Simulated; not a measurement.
# VN, r2SCAN: a self-consistent calculation at fixed positions

Program: an electronic-structure code (development build), plane waves with its own PAW datasets. The cell matches entry 1011318 of the Crystallography Open Database, at 1.049 times its volume per atom.

## Input

Lengths are in Å, energies in eV and positions fractional. Keys for the starting density, mixing and convergence are left out.

```yaml
crystal:
  lattice:
    - [0.0, 2.17466, 2.17466]
    - [2.17466, 0.0, 2.17466]
    - [2.17466, 2.17466, 0.0]
  atoms:
    - { symbol: V, position: [0.0, 0.0, 0.0] }
    - { symbol: "N", position: [0.5, 0.5, 0.5] }
kpoints:
  mp_grid: { grid: [7, 7, 7], shift: [0.0, 0.0, 0.0] }
magnetization:
  spin_polarized: false
scf:
  occupations: { method: cold, width: 0.237 }
  lower_state_search: "off"
hamiltonian:
  pseudopotentials: { kind: paw }
  xc: r2scan
basis:
  ecutwfc: 500
```

## Result

- Free energy: -3303.6817 eV per cell, -1651.8408 eV per atom (its zero depends on the PAW datasets)
- Energy extrapolated to zero smearing: -3303.6802 eV per cell
- Valence electrons: 18
- k-points at the start of the run: 20
- Spin: not polarised

Electrons near each atom are the smooth valence density's integral over a sphere (radii in Å: V 1.40, N 1.02). The spheres may overlap, only waves up to 11 Å⁻¹ are summed, and the values aren't ionic charges.

| Atom | Electrons |
|---|---|
| V 1 | 12.35 |
| N 2 | 4.91 |

Long-wave Fourier components of the smooth valence density, as its integral over the cell times exp(-iG·r), in electrons:

| h k l | d, Å | Re | Im |
|---|---|---|---|
| 0 0 1 | 2.511 | 4.29 | 0.00 |
| 0 1 0 | 2.511 | 4.29 | 0.00 |
| 1 0 0 | 2.511 | 4.29 | 0.00 |
| 1 1 1 | 2.511 | 4.29 | 0.00 |
| 0 1 1 | 2.175 | 8.59 | 0.00 |
| 1 0 1 | 2.175 | 8.59 | 0.00 |
| 1 1 0 | 2.175 | 8.59 | 0.00 |
| 0 1 -1 | 1.538 | 4.98 | 0.00 |
| 1 0 -1 | 1.538 | 4.98 | 0.00 |
| 1 1 2 | 1.538 | 4.98 | 0.00 |
| 1 2 1 | 1.538 | 4.98 | 0.00 |
| 1 -1 0 | 1.538 | 4.98 | 0.00 |
| 2 1 1 | 1.538 | 4.98 | 0.00 |
| 0 1 2 | 1.311 | 2.21 | 0.00 |

This state isn't known to be the ground state.
